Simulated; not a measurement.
# O6Cd2Rh2, a composed functional: a self-consistent calculation at fixed positions

Program: an electronic-structure code (development build), plane waves with its own PAW datasets. The cell is a known structure type with other elements put in, at an estimated volume. It was generated, and needn't be a real material.

## Input

Lengths are in Å, energies in eV and positions fractional. Keys for the starting density, mixing and convergence are left out.

```yaml
crystal:
  lattice:
    - [2.518912, 4.362883, 0.0]
    - [-2.518912, 4.362883, 0.0]
    - [0.0, -2.908586, 4.917807]
  atoms:
    - { symbol: O, position: [0.5621, 0.9638, 0.7149] }
    - { symbol: O, position: [0.189, 0.5621, 0.7149] }
    - { symbol: O, position: [0.9638, 0.189, 0.7149] }
    - { symbol: O, position: [0.4379, 0.0362, 0.2851] }
    - { symbol: O, position: [0.811, 0.4379, 0.2851] }
    - { symbol: O, position: [0.0362, 0.811, 0.2851] }
    - { symbol: Cd, position: [0.36694, 0.36694, 0.10082] }
    - { symbol: Cd, position: [0.63306, 0.63306, 0.89918] }
    - { symbol: Rh, position: [0.15927, 0.15927, 0.47781] }
    - { symbol: Rh, position: [0.84073, 0.84073, 0.52219] }
kpoints:
  mp_grid: { grid: [4, 4, 4], shift: [0.0, 0.0, 0.0] }
magnetization:
  spin_polarized: false
scf:
  occupations: { method: cold, width: 0.0356 }
  lower_state_search: "off"
hamiltonian:
  pseudopotentials: { kind: paw }
  xc: { exchange: r2scan, correlation: pbesol }
basis:
  ecutwfc: 500
```

## Result

- Free energy: -32813.2822 eV per cell, -3281.3282 eV per atom (its zero depends on the PAW datasets)
- Energy extrapolated to zero smearing: -32813.2815 eV per cell
- Valence electrons: 110
- k-points at the start of the run: 14
- Spin: not polarised

Electrons near each atom are the smooth valence density's integral over a sphere (radii in Å: O 0.95, Cd 1.40, Rh 1.40). The spheres may overlap, only waves up to 11 Å⁻¹ are summed, and the values aren't ionic charges.

| Atom | Electrons |
|---|---|
| O 1 | 5.86 |
| O 2 | 5.86 |
| O 3 | 5.86 |
| O 4 | 5.86 |
| O 5 | 5.86 |
| O 6 | 5.86 |
| Cd 7 | 18.84 |
| Cd 8 | 18.84 |
| Rh 9 | 17.82 |
| Rh 10 | 17.82 |

Long-wave Fourier components of the smooth valence density, as its integral over the cell times exp(-iG·r), in electrons:

| h k l | d, Å | Re | Im |
|---|---|---|---|
| 0 0 1 | 4.918 | -7.38 | 0.00 |
| 0 1 0 | 4.184 | -2.94 | 0.00 |
| 1 1 -1 | 4.184 | -2.94 | 0.00 |
| 1 0 0 | 4.184 | -2.94 | 0.00 |
| 0 1 -1 | 3.755 | -17.3 | 0.00 |
| 1 1 0 | 3.755 | -17.3 | 0.00 |
| 1 0 -1 | 3.755 | -17.3 | 0.00 |
| 0 1 1 | 2.817 | -36.3 | 0.00 |
| 1 0 1 | 2.817 | -36.3 | 0.00 |
| 1 1 -2 | 2.817 | -36.3 | 0.00 |
| 1 2 -1 | 2.519 | 30.9 | 0.00 |
| 1 -1 0 | 2.519 | 30.9 | 0.00 |
| 2 1 -1 | 2.519 | 30.9 | 0.00 |
| 0 0 2 | 2.459 | 2.83 | 0.00 |

This state isn't known to be the ground state.
